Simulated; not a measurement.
# PrBi, r2SCAN +U: a self-consistent calculation at fixed positions

Program: an electronic-structure code (development build), plane waves with its own PAW datasets. The cell matches entry 9008699 of the Crystallography Open Database, at 1.027 times its volume per atom.

## Input

Lengths are in Å, energies in eV and positions fractional. Keys for the starting density, mixing and convergence are left out.

```yaml
crystal:
  lattice:
    - [0.0, 3.252359, 3.252359]
    - [3.252359, 0.0, 3.252359]
    - [3.252359, 3.252359, 0.0]
  atoms:
    - { symbol: Pr, position: [0.0, 0.0, 0.0] }
    - { symbol: Bi, position: [0.5, 0.5, 0.5] }
kpoints:
  mp_grid: { grid: [5, 5, 5], shift: [0.0, 0.0, 0.0] }
magnetization:
  spin_polarized: false
scf:
  occupations: { method: fermi_dirac }
hamiltonian:
  pseudopotentials: { kind: paw }
  xc: r2scan
  hubbard:
    projectors: all-electron-ortho-atomic
    sites: [{ species: Pr, l: f, u_eff: 4.67 }]
basis:
  ecutwfc: 500
```

## Result

- Free energy: -19359.7204 eV per cell, -9679.8602 eV per atom (its zero depends on the PAW datasets)
- Energy extrapolated to zero smearing: -19359.7146 eV per cell
- Valence electrons: 28
- k-points at the start of the run: 10
- Spin: not polarised

Electrons near each atom are the smooth valence density's integral over a sphere (radii in Å: Pr 1.40, Bi 1.40). The spheres may overlap, only waves up to 11 Å⁻¹ are summed, and the values aren't ionic charges.

| Atom | Electrons |
|---|---|
| Pr 1 | 10.30 |
| Bi 2 | 13.10 |

Eigenvalues of the Hubbard occupation matrices (for one spin):

- Pr 1 4f: 0.01 0.01 0.01 0.02 0.02 0.02 0.99

Long-wave Fourier components of the smooth valence density, as its integral over the cell times exp(-iG·r), in electrons:

| h k l | d, Å | Re | Im |
|---|---|---|---|
| 1 1 1 | 3.756 | -2.62 | 0.00 |
| 0 1 0 | 3.756 | -2.62 | 0.00 |
| 1 0 0 | 3.756 | -2.62 | 0.00 |
| 0 0 1 | 3.756 | -2.62 | 0.00 |
| 0 1 1 | 3.252 | 14.8 | 0.00 |
| 1 0 1 | 3.252 | 14.8 | 0.00 |
| 1 1 0 | 3.252 | 14.8 | 0.00 |
| 1 1 2 | 2.300 | 8.99 | 0.00 |
| 1 -1 0 | 2.300 | 8.99 | 0.00 |
| 0 1 -1 | 2.300 | 8.99 | 0.00 |
| 1 0 -1 | 2.300 | 8.99 | 0.00 |
| 1 2 1 | 2.300 | 8.99 | 0.00 |
| 2 1 1 | 2.300 | 8.99 | 0.00 |
| 0 2 1 | 1.961 | -1.81 | 0.00 |

This state isn't known to be the ground state.
